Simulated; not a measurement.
# Al2B2O6, LDA: a self-consistent calculation at fixed positions

Program: an electronic-structure code (development build), plane waves with its own PAW datasets. The cell is strained, with displaced atoms. It was generated, and needn't be a real material.

## Input

Lengths are in Å, energies in eV and positions fractional. Keys for the starting density, mixing and convergence are left out.

```yaml
crystal:
  lattice:
    - [4.392403, -0.003233, -0.00127]
    - [-2.199001, 3.81206, -0.003136]
    - [-2.198438, 1.267295, 4.509773]
  atoms:
    - { symbol: Al, position: [0.987497, 0.023325, 0.985036] }
    - { symbol: Al, position: [0.485579, 0.481782, 0.502975] }
    - { symbol: B, position: [0.24822, 0.766581, 0.717267] }
    - { symbol: B, position: [0.716089, 0.249397, 0.22898] }
    - { symbol: O, position: [0.914357, 0.74975, 0.736351] }
    - { symbol: O, position: [0.214234, 0.450136, 0.721081] }
    - { symbol: O, position: [0.567663, 0.089049, 0.72623] }
    - { symbol: O, position: [0.029835, 0.250871, 0.241027] }
    - { symbol: O, position: [0.726169, 0.558346, 0.238714] }
    - { symbol: O, position: [0.426503, 0.933149, 0.248663] }
kpoints:
  mp_grid: { grid: [5, 5, 4], shift: [0.0, 0.0, 0.5] }
magnetization:
  spin_polarized: false
scf:
  occupations: { method: methfessel_paxton, width: 0.0187 }
  lower_state_search: "off"
hamiltonian:
  pseudopotentials: { kind: paw }
  xc: lda
basis:
  ecutwfc: 420
```

## Result

- Free energy: -4669.4292 eV per cell, -466.9429 eV per atom (its zero depends on the PAW datasets)
- Energy extrapolated to zero smearing: -4669.4292 eV per cell
- Valence electrons: 48
- k-points at the start of the run: 50
- Spin: not polarised

Electrons near each atom are the smooth valence density's integral over a sphere (radii in Å: Al 1.40, B 1.15, O 0.95). The spheres may overlap, only waves up to 11 Å⁻¹ are summed, and the values aren't ionic charges.

| Atom | Electrons |
|---|---|
| Al 1 | 3.82 |
| Al 2 | 4.31 |
| B 3 | 5.11 |
| B 4 | 5.75 |
| O 5 | 5.91 |
| O 6 | 6.04 |
| O 7 | 6.02 |
| O 8 | 6.01 |
| O 9 | 5.98 |
| O 10 | 5.99 |

Long-wave Fourier components of the smooth valence density, as its integral over the cell times exp(-iG·r), in electrons:

| h k l | d, Å | Re | Im |
|---|---|---|---|
| 0 0 1 | 4.510 | -1.64 | -0.09 |
| 0 1 0 | 3.670 | -0.53 | -0.60 |
| 1 -1 -1 | 3.665 | 0.41 | -0.08 |
| 1 0 0 | 3.660 | 0.25 | 1.55 |
| 1 -1 0 | 3.319 | -4.77 | 0.05 |
| 1 0 -1 | 3.317 | -2.94 | -0.35 |
| 0 1 1 | 3.317 | -3.37 | -0.53 |
| 0 1 -1 | 2.532 | 3.54 | 0.04 |
| 1 -1 -2 | 2.528 | 4.14 | -0.80 |
| 1 0 1 | 2.526 | 3.79 | 1.90 |
| 0 0 2 | 2.255 | -22.2 | -4.38 |
| 1 0 -2 | 2.207 | -0.08 | -1.13 |
| 1 -1 1 | 2.206 | 0.66 | -0.49 |
| 0 1 2 | 2.204 | -0.18 | 0.93 |

This state isn't known to be the ground state.
